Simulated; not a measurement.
# HPt, r2SCAN: a self-consistent calculation at fixed positions

Program: an electronic-structure code (development build), plane waves with its own PAW datasets. The cell is a known structure type with other elements put in, then strained and with its atoms displaced. It was generated, and needn't be a real material.

## Input

Lengths are in Å, energies in eV and positions fractional. Keys for the starting density, mixing and convergence are left out.

```yaml
crystal:
  lattice:
    - [-0.000316, 2.096873, 2.107342]
    - [2.099945, -0.004956, 2.111982]
    - [2.091005, 2.092573, 0.003984]
  atoms:
    - { symbol: H, position: [0.990601, 0.986263, 0.993669] }
    - { symbol: Pt, position: [0.50858, 0.501344, 0.502442] }
kpoints:
  mp_grid: { grid: [7, 7, 7], shift: [0.0, 0.5, 0.0] }
magnetization:
  spin_polarized: false
scf:
  occupations: { method: fermi_dirac }
  lower_state_search: "off"
hamiltonian:
  pseudopotentials: { kind: paw }
  xc: r2scan
basis:
  ecutwfc: 500
```

## Result

- Free energy: -12552.1818 eV per cell, -6276.0909 eV per atom (its zero depends on the PAW datasets)
- Energy extrapolated to zero smearing: -12552.1738 eV per cell
- Valence electrons: 19
- k-points at the start of the run: 172
- Spin: not polarised

Electrons near each atom are the smooth valence density's integral over a sphere (radii in Å: H 0.66, Pt 1.40). The spheres may overlap, only waves up to 11 Å⁻¹ are summed, and the values aren't ionic charges.

| Atom | Electrons |
|---|---|
| H 1 | 0.59 |
| Pt 2 | 17.01 |

Long-wave Fourier components of the smooth valence density, as its integral over the cell times exp(-iG·r), in electrons:

| h k l | d, Å | Re | Im |
|---|---|---|---|
| 0 1 0 | 2.432 | -8.17 | 0.12 |
| 1 0 0 | 2.425 | -8.12 | 0.50 |
| 1 1 1 | 2.425 | -8.11 | 0.77 |
| 0 0 1 | 2.418 | -8.10 | 0.15 |
| 1 1 0 | 2.108 | 7.38 | -0.38 |
| 1 0 1 | 2.097 | 7.32 | -0.44 |
| 0 1 1 | 2.096 | 7.32 | -0.12 |
| 1 2 1 | 1.489 | 3.46 | -0.22 |
| 0 1 -1 | 1.487 | 3.47 | 0.03 |
| 2 1 1 | 1.486 | 3.42 | -0.37 |
| 1 -1 0 | 1.486 | 3.46 | -0.15 |
| 1 0 -1 | 1.483 | 3.43 | -0.12 |
| 1 1 2 | 1.479 | 3.38 | -0.25 |
| 1 2 0 | 1.272 | -1.77 | 0.16 |

This state isn't known to be the ground state.
